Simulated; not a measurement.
# Ga2Br3Rb7, r2SCAN: a self-consistent calculation at fixed positions

Program: an electronic-structure code (development build), plane waves with its own PAW datasets. The cell is a known structure type with other elements put in, at an estimated volume. It was generated, and needn't be a real material.

## Input

Lengths are in Å, energies in eV and positions fractional. Keys for the starting density, mixing and convergence are left out.

```yaml
crystal:
  lattice:
    - [0.0, 5.350851, 0.0]
    - [5.350851, 0.0, 0.0]
    - [2.675425, 2.675425, -14.32861]
  atoms:
    - { symbol: Ga, position: [0.0933, 0.0933, 0.8134] }
    - { symbol: Ga, position: [0.9067, 0.9067, 0.1866] }
    - { symbol: Br, position: [0.3134, 0.3134, 0.3732] }
    - { symbol: Br, position: [0.6866, 0.6866, 0.6268] }
    - { symbol: Rb, position: [0.5933, 0.0933, 0.8134] }
    - { symbol: Rb, position: [0.0933, 0.5933, 0.8134] }
    - { symbol: Rb, position: [0.4067, 0.9067, 0.1866] }
    - { symbol: Rb, position: [0.9067, 0.4067, 0.1866] }
    - { symbol: Rb, position: [0.0, 0.0, 0.0] }
    - { symbol: Br, position: [0.5, 0.5, 0.0] }
    - { symbol: Rb, position: [0.1865, 0.1865, 0.627] }
    - { symbol: Rb, position: [0.8135, 0.8135, 0.373] }
kpoints:
  mp_grid: { grid: [4, 4, 2], shift: [0.5, 0.5, 0.0] }
magnetization:
  spin_polarized: false
scf:
  occupations: { method: fermi_dirac, width: 0.0277 }
  lower_state_search: "off"
hamiltonian:
  pseudopotentials: { kind: paw }
  xc: r2scan
basis:
  ecutwfc: 500
```

## Result

- Free energy: -38904.3676 eV per cell, -3242.0306 eV per atom (its zero depends on the PAW datasets)
- Energy extrapolated to zero smearing: -38904.3675 eV per cell
- Valence electrons: 110
- k-points at the start of the run: 12
- Spin: not polarised

Electrons near each atom are the smooth valence density's integral over a sphere (radii in Å: Ga 1.40, Br 1.40, Rb 1.40). The spheres may overlap, only waves up to 11 Å⁻¹ are summed, and the values aren't ionic charges.

| Atom | Electrons |
|---|---|
| Ga 1 | 12.48 |
| Ga 2 | 12.48 |
| Br 3 | 6.09 |
| Br 4 | 6.09 |
| Rb 5 | 7.64 |
| Rb 6 | 7.64 |
| Rb 7 | 7.64 |
| Rb 8 | 7.64 |
| Rb 9 | 7.65 |
| Br 10 | 6.09 |
| Rb 11 | 7.55 |
| Rb 12 | 7.55 |

Long-wave Fourier components of the smooth valence density, as its integral over the cell times exp(-iG·r), in electrons:

| h k l | d, Å | Re | Im |
|---|---|---|---|
| 0 0 1 | 14.329 | 17.2 | 0.00 |
| 0 0 2 | 7.164 | -25.4 | 0.00 |
| 0 1 0 | 5.260 | 21.7 | 0.00 |
| 0 1 1 | 5.260 | 21.7 | 0.00 |
| 1 0 0 | 5.260 | 21.7 | 0.00 |
| 1 0 1 | 5.260 | 21.7 | 0.00 |
| 0 0 3 | 4.776 | -16.7 | 0.00 |
| 0 1 2 | 4.668 | -5.22 | 0.00 |
| 0 1 -1 | 4.668 | -5.22 | 0.00 |
| 1 0 2 | 4.668 | -5.22 | 0.00 |
| 1 0 -1 | 4.668 | -5.22 | 0.00 |
| 0 1 3 | 3.911 | -17.4 | 0.00 |
| 0 1 -2 | 3.911 | -17.4 | 0.00 |
| 1 0 3 | 3.911 | -17.4 | 0.00 |

This state isn't known to be the ground state.
